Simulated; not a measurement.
# Ba2Zn2S2O2, r2SCAN: a self-consistent calculation at fixed positions

Program: an electronic-structure code (development build), plane waves with its own PAW datasets. The cell is strained, with displaced atoms. It was generated, and needn't be a real material.

## Input

Lengths are in Å, energies in eV and positions fractional. Keys for the starting density, mixing and convergence are left out.

```yaml
crystal:
  lattice:
    - [3.940038, -0.016165, 0.018673]
    - [1.996241, -6.426911, 0.002505]
    - [-0.028833, -0.006502, -6.113374]
  atoms:
    - { symbol: Ba, position: [0.348612, 0.234803, 0.758997] }
    - { symbol: Ba, position: [0.600969, 0.792966, 0.232154] }
    - { symbol: Zn, position: [0.113195, 0.801997, 0.746882] }
    - { symbol: Zn, position: [0.905961, 0.176529, 0.240701] }
    - { symbol: S, position: [0.67081, 0.609171, 0.758341] }
    - { symbol: S, position: [0.303995, 0.401308, 0.238195] }
    - { symbol: O, position: [0.010384, 0.995111, 0.001626] }
    - { symbol: O, position: [0.009766, 0.992405, 0.517325] }
kpoints:
  mp_grid: { grid: [5, 3, 3], shift: [0.5, 0.0, 0.5] }
magnetization:
  spin_polarized: false
scf:
  occupations: { method: fermi_dirac }
  lower_state_search: "off"
hamiltonian:
  pseudopotentials: { kind: paw }
  xc: r2scan
basis:
  ecutwfc: 500
```

## Result

- Free energy: -21539.7692 eV per cell, -2692.4711 eV per atom (its zero depends on the PAW datasets)
- Energy extrapolated to zero smearing: -21539.7692 eV per cell
- Valence electrons: 68
- k-points at the start of the run: 23
- Spin: not polarised

Electrons near each atom are the smooth valence density's integral over a sphere (radii in Å: Ba 1.40, Zn 1.40, S 1.32, O 0.95). The spheres may overlap, only waves up to 11 Å⁻¹ are summed, and the values aren't ionic charges.

| Atom | Electrons |
|---|---|
| Ba 1 | 7.37 |
| Ba 2 | 7.40 |
| Zn 3 | 11.91 |
| Zn 4 | 11.67 |
| S 5 | 5.49 |
| S 6 | 5.39 |
| O 7 | 5.72 |
| O 8 | 5.69 |

Long-wave Fourier components of the smooth valence density, as the integral over the cell of the density times exp(-iG·r), in electrons:

| h k l | d, Å | Re | Im |
|---|---|---|---|
| 0 1 0 | 6.419 | 14.4 | 1.05 |
| 0 0 1 | 6.113 | 2.31 | 0.62 |
| 0 1 1 | 4.432 | -12.2 | -2.05 |
| 0 1 -1 | 4.422 | 12.1 | 0.98 |
| 1 1 0 | 3.775 | 16.7 | -0.80 |
| 1 0 0 | 3.758 | 15.3 | -2.85 |
| 1 1 -1 | 3.224 | 6.84 | -0.91 |
| 1 0 -1 | 3.215 | -10.8 | 0.14 |
| 0 2 0 | 3.209 | -8.18 | 0.24 |
| 1 1 1 | 3.200 | -7.43 | -0.17 |
| 1 0 1 | 3.188 | 10.1 | 0.61 |
| 0 0 2 | 3.057 | -20.1 | -2.93 |
| 1 2 0 | 2.910 | 13.4 | 0.00 |
| 1 -1 0 | 2.887 | 12.7 | 0.99 |

This state isn't known to be the ground state.
